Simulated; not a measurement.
# Bi4Zn4Be5Au, r2SCAN: a self-consistent calculation at fixed positions

Program: an electronic-structure code (development build), plane waves with its own PAW datasets. The cell is a stack of two films. It was generated, and needn't be a real material.

## Input

Lengths are in Å, energies in eV and positions fractional. Keys for the starting density, mixing and convergence are left out.

```yaml
crystal:
  lattice:
    - [4.355882, -0.005559, 0.009377]
    - [2.182754, -3.789325, 0.023154]
    - [0.04109, -0.093437, 19.021072]
  atoms:
    - { symbol: Bi, position: [0.800326, 0.72166, 0.280506] }
    - { symbol: Bi, position: [0.777387, 0.746048, 0.678452] }
    - { symbol: Bi, position: [0.092991, 0.079417, 0.078273] }
    - { symbol: Bi, position: [0.131275, 0.065858, 0.477072] }
    - { symbol: Zn, position: [0.81422, 0.717733, 0.125155] }
    - { symbol: Zn, position: [0.791405, 0.713798, 0.527175] }
    - { symbol: Zn, position: [0.122535, 0.061374, 0.328166] }
    - { symbol: Zn, position: [0.155917, 0.046144, 0.730938] }
    - { symbol: Be, position: [0.672473, 0.887348, 0.842783] }
    - { symbol: Be, position: [0.690148, 0.383245, 0.842008] }
    - { symbol: Be, position: [0.87824, 0.034, 0.930102] }
    - { symbol: Be, position: [0.190383, 0.858916, 0.847953] }
    - { symbol: Au, position: [0.195974, 0.36107, 0.906872] }
    - { symbol: Be, position: [0.533898, 0.69534, 0.950918] }
kpoints:
  mp_grid: { grid: [5, 5, 1], shift: [0.5, 0.5, 0.5] }
magnetization:
  spin_polarized: false
scf:
  occupations: { method: cold, width: 0.0221 }
  lower_state_search: "off"
hamiltonian:
  pseudopotentials: { kind: paw }
  xc: r2scan
basis:
  ecutwfc: 500
```

## Result

- Free energy: -76573.1283 eV per cell, -5469.5092 eV per atom (its zero depends on the PAW datasets)
- Energy extrapolated to zero smearing: -76573.1284 eV per cell
- Valence electrons: 137
- k-points at the start of the run: 13
- Spin: not polarised

Electrons near each atom are the smooth valence density's integral over a sphere (radii in Å: Bi 1.40, Zn 1.40, Be 1.31, Au 1.40). The spheres may overlap, only waves up to 11 Å⁻¹ are summed, and the values aren't ionic charges.

| Atom | Electrons |
|---|---|
| Bi 1 | 12.88 |
| Bi 2 | 12.87 |
| Bi 3 | 12.92 |
| Bi 4 | 12.89 |
| Zn 5 | 11.25 |
| Zn 6 | 11.20 |
| Zn 7 | 11.23 |
| Zn 8 | 11.30 |
| Be 9 | 2.12 |
| Be 10 | 2.10 |
| Be 11 | 2.06 |
| Be 12 | 2.39 |
| Au 13 | 18.04 |
| Be 14 | 1.61 |

Long-wave Fourier components of the smooth valence density, as its integral over the cell times exp(-iG·r), in electrons:

| h k l | d, Å | Re | Im |
|---|---|---|---|
| 0 0 1 | 19.020 | 1.35 | 1.26 |
| 0 0 2 | 9.510 | 0.32 | 2.07 |
| 0 0 3 | 6.340 | 0.09 | -1.40 |
| 0 0 4 | 4.755 | 0.20 | -1.40 |
| 0 0 5 | 3.804 | -68.5 | 6.13 |
| 0 1 0 | 3.786 | 21.6 | 13.6 |
| 1 1 0 | 3.780 | -34.7 | -26.3 |
| 1 0 0 | 3.772 | 41.5 | -1.81 |
| 0 1 1 | 3.720 | -4.26 | -20.1 |
| 1 1 1 | 3.713 | -6.92 | 6.78 |
| 0 1 -1 | 3.707 | -19.1 | -8.87 |
| 1 1 -1 | 3.701 | 2.93 | 13.6 |
| 1 0 -1 | 3.700 | -10.5 | -5.07 |
| 1 0 1 | 3.699 | 8.80 | -18.9 |

This state isn't known to be the ground state.
